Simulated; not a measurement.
# K4Zr2, PBE: a self-consistent calculation at fixed positions

Program: an electronic-structure code (development build), plane waves with its own PAW datasets. The cell matches entry 2310733 of the Crystallography Open Database, at 0.986 times its volume per atom.

## Input

Lengths are in Å, energies in eV and positions fractional. Keys for the starting density, mixing and convergence are left out.

```yaml
crystal:
  lattice:
    - [3.2846, 5.683353, 0.0]
    - [3.2846, -5.683353, 0.0]
    - [0.0, 0.0, -6.927519]
  atoms:
    - { symbol: K, position: [0.6667, 0.3333, 0.75] }
    - { symbol: K, position: [0.3333, 0.6667, 0.25] }
    - { symbol: Zr, position: [0.3333, 0.6667, 0.75] }
    - { symbol: Zr, position: [0.6667, 0.3333, 0.25] }
    - { symbol: K, position: [0.0, 0.0, 0.0] }
    - { symbol: K, position: [0.0, 0.0, 0.5] }
kpoints:
  mp_grid: { grid: [3, 3, 3], shift: [0.5, 0.5, 0.0] }
magnetization:
  spin_polarized: false
scf:
  occupations: { method: fermi_dirac }
  lower_state_search: "off"
hamiltonian:
  pseudopotentials: { kind: paw }
  xc: pbe
basis:
  ecutwfc: 420
```

## Result

- Free energy: -14510.3838 eV per cell, -2418.3973 eV per atom (its zero depends on the PAW datasets)
- Energy extrapolated to zero smearing: -14510.1500 eV per cell
- Valence electrons: 60
- k-points at the start of the run: 8
- Spin: not polarised

Electrons near each atom are the smooth valence density's integral over a sphere (radii in Å: K 1.40, Zr 1.40). The spheres may overlap, only waves up to 11 Å⁻¹ are summed, and the values aren't ionic charges.

| Atom | Electrons |
|---|---|
| K 1 | 7.88 |
| K 2 | 7.88 |
| Zr 3 | 9.77 |
| Zr 4 | 9.77 |
| K 5 | 7.85 |
| K 6 | 7.85 |

Long-wave Fourier components of the smooth valence density, as its integral over the cell times exp(-iG·r), in electrons:

| h k l | d, Å | Re | Im |
|---|---|---|---|
| 0 1 0 | 5.688 | -2.27 | 0.00 |
| 1 0 0 | 5.688 | -2.27 | 0.00 |
| 1 -1 0 | 5.683 | -2.29 | 0.00 |
| 0 1 1 | 4.396 | -2.86 | 0.00 |
| 0 1 -1 | 4.396 | 2.86 | 0.00 |
| 1 0 1 | 4.396 | 2.86 | 0.00 |
| 1 0 -1 | 4.396 | -2.86 | 0.00 |
| 1 -1 1 | 4.394 | -2.85 | 0.00 |
| 1 -1 -1 | 4.394 | 2.85 | 0.00 |
| 0 0 2 | 3.464 | -13.1 | 0.00 |
| 1 1 0 | 3.285 | 34.4 | 0.00 |
| 1 -2 0 | 3.282 | 34.4 | 0.00 |
| 2 -1 0 | 3.282 | 34.4 | 0.00 |
| 0 1 2 | 2.958 | 20.7 | 0.00 |

This state isn't known to be the ground state.
